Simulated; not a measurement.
# Mo4Se8Sr, a composed functional: a self-consistent calculation at fixed positions

Program: an electronic-structure code (development build), plane waves with its own PAW datasets. The cell is a known structure type with other elements put in, at an estimated volume. It was generated, and needn't be a real material.

## Input

Lengths are in Å, energies in eV and positions fractional. Keys for the starting density, mixing and convergence are left out.

```yaml
crystal:
  lattice:
    - [0.0, 5.23136031, 5.23136031]
    - [5.23136031, 0.0, 5.23136031]
    - [5.23136031, 5.23136031, 0.0]
  atoms:
    - { symbol: Mo, position: [0.39926, 0.39926, 0.39926] }
    - { symbol: Mo, position: [0.80222, 0.39926, 0.39926] }
    - { symbol: Mo, position: [0.39926, 0.39926, 0.80222] }
    - { symbol: Mo, position: [0.39926, 0.80222, 0.39926] }
    - { symbol: Se, position: [0.63631, 0.63631, 0.63631] }
    - { symbol: Se, position: [0.09107, 0.63631, 0.63631] }
    - { symbol: Se, position: [0.63631, 0.63631, 0.09107] }
    - { symbol: Se, position: [0.63631, 0.09107, 0.63631] }
    - { symbol: Se, position: [0.13649, 0.13649, 0.13649] }
    - { symbol: Se, position: [0.59053, 0.13649, 0.13649] }
    - { symbol: Se, position: [0.13649, 0.13649, 0.59053] }
    - { symbol: Se, position: [0.13649, 0.59053, 0.13649] }
    - { symbol: Sr, position: [0.0, 0.0, 0.0] }
kpoints:
  mp_grid: { grid: [3, 3, 3], shift: [0.0, 0.0, 0.0] }
magnetization:
  spin_polarized: false
scf:
  occupations: { method: cold, width: 0.119 }
  lower_state_search: "off"
hamiltonian:
  pseudopotentials: { kind: paw }
  xc: { exchange: r2scan, correlation: pbe }
basis:
  ecutwfc: 500
```

## Result

- Free energy: -67250.2769 eV per cell, -5173.0982 eV per atom (its zero depends on the PAW datasets)
- Energy extrapolated to zero smearing: -67250.2583 eV per cell
- Valence electrons: 194
- k-points at the start of the run: 4
- Spin: not polarised

Electrons near each atom are the smooth valence density's integral over a sphere (radii in Å: Mo 1.40, Se 1.40, Sr 1.40). The spheres may overlap, only waves up to 11 Å⁻¹ are summed, and the values aren't ionic charges.

| Atom | Electrons |
|---|---|
| Mo 1 | 12.50 |
| Mo 2 | 12.50 |
| Mo 3 | 12.50 |
| Mo 4 | 12.50 |
| Se 5 | 15.17 |
| Se 6 | 15.17 |
| Se 7 | 15.17 |
| Se 8 | 15.17 |
| Se 9 | 15.20 |
| Se 10 | 15.20 |
| Se 11 | 15.20 |
| Se 12 | 15.20 |
| Sr 13 | 8.68 |

Long-wave Fourier components of the smooth valence density, as its integral over the cell times exp(-iG·r), in electrons:

| h k l | d, Å | Re | Im |
|---|---|---|---|
| 0 0 1 | 6.041 | -16.9 | -9.96 |
| 0 1 0 | 6.041 | -16.9 | -9.96 |
| 1 0 0 | 6.041 | -16.9 | -9.96 |
| 1 1 1 | 6.041 | -16.9 | 9.96 |
| 0 1 1 | 5.231 | 5.12 | 0.00 |
| 1 0 1 | 5.231 | 5.12 | 0.00 |
| 1 1 0 | 5.231 | 5.12 | 0.00 |
| 0 1 -1 | 3.699 | 11.2 | 0.00 |
| 1 0 -1 | 3.699 | 11.2 | 0.00 |
| 1 1 2 | 3.699 | 11.2 | 0.00 |
| 1 -1 0 | 3.699 | 11.2 | 0.00 |
| 1 2 1 | 3.699 | 11.2 | 0.00 |
| 2 1 1 | 3.699 | 11.2 | 0.00 |
| 0 1 2 | 3.155 | 11.6 | -10.7 |

This state isn't known to be the ground state.
